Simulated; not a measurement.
# O3PbTi, a composed functional: a self-consistent calculation at fixed positions

Program: an electronic-structure code (development build), plane waves with its own PAW datasets. The cell is strained, with displaced atoms. It was generated, and needn't be a real material.

## Input

Lengths are in Å, energies in eV and positions fractional. Keys for the starting density, mixing and convergence are left out.

```yaml
crystal:
  lattice:
    - [3.9776685, -0.05657167, 0.07955704]
    - [-0.05657167, 3.96397913, -0.01547929]
    - [0.08426251, -0.01639483, 4.05694513]
  atoms:
    - { symbol: O, position: [0.53081608, 0.99501761, 0.61637033], spin: 0.0 }
    - { symbol: O, position: [0.9783639, 0.4899193, 0.61968325], spin: 0.0 }
    - { symbol: O, position: [0.52422627, 0.49806609, 0.11508877], spin: 0.0 }
    - { symbol: Pb, position: [0.00675141, 0.98433766, 0.02014476], spin: 0.0 }
    - { symbol: Ti, position: [0.4915217, 0.48037965, 0.54381577], spin: 1.0 }
kpoints:
  mp_grid: { grid: [3, 3, 3], shift: [0, 0, 0] }
magnetization:
  spin_polarized: true
scf:
  occupations: { method: fermi_dirac }
hamiltonian:
  pseudopotentials: { kind: paw }
  xc:
    exchange: pbe
    correlation: pbe
    exx: [{ coeff: 0.234, omega: 1.121 }, { coeff: 0.094 }]
basis:
  ecutwfc: 420
```

## Result

The hybrid ran on the mesh above. Its free energy and density were then corrected to a 5×5×5 mesh, by adding the change that a PBE run showed between the two meshes.

- Free energy: -16112.9514 eV per cell, -3222.5903 eV per atom (its zero depends on the PAW datasets)
- Valence electrons: 44
- k-points at the start of the run: 14
- Spin: collinear, with every site's spin moment under 0.01 μB

Electrons near each atom are the smooth valence density's integral over a sphere (radii in Å: O 0.95, Pb 1.40, Ti 1.40). The spheres may overlap, only waves up to 11 Å⁻¹ are summed, and the values aren't ionic charges.

| Atom | Electrons |
|---|---|
| O 1 | 5.71 |
| O 2 | 5.71 |
| O 3 | 5.74 |
| Pb 4 | 11.78 |
| Ti 5 | 11.94 |

Long-wave Fourier components of the smooth valence density, as the integral over the cell of the density times exp(-iG·r), in electrons:

| h k l | d, Å | Re | Im |
|---|---|---|---|
| 0 0 1 | 4.054 | -2.70 | 4.68 |
| 1 0 0 | 3.974 | -4.21 | 1.63 |
| 0 1 0 | 3.963 | -4.29 | -0.37 |
| 1 0 1 | 2.897 | 10.1 | -0.33 |
| 1 -1 0 | 2.846 | 9.45 | -1.54 |
| 0 1 -1 | 2.844 | 9.77 | 1.45 |
| 0 1 1 | 2.824 | 10.5 | 1.64 |
| 1 0 -1 | 2.782 | 10.6 | -0.72 |
| 1 1 0 | 2.767 | 9.21 | 0.79 |
| 1 -1 1 | 2.368 | 7.40 | -7.88 |
| 1 1 1 | 2.311 | 7.53 | -7.41 |
| 1 -1 -1 | 2.293 | 8.54 | 5.15 |
| 1 1 -1 | 2.261 | 8.21 | 5.35 |
| 0 0 2 | 2.027 | 9.23 | -12.9 |

This state isn't known to be the ground state. A hybrid can settle in a wrong state on a partly filled d or f shell, so these values are doubtful.
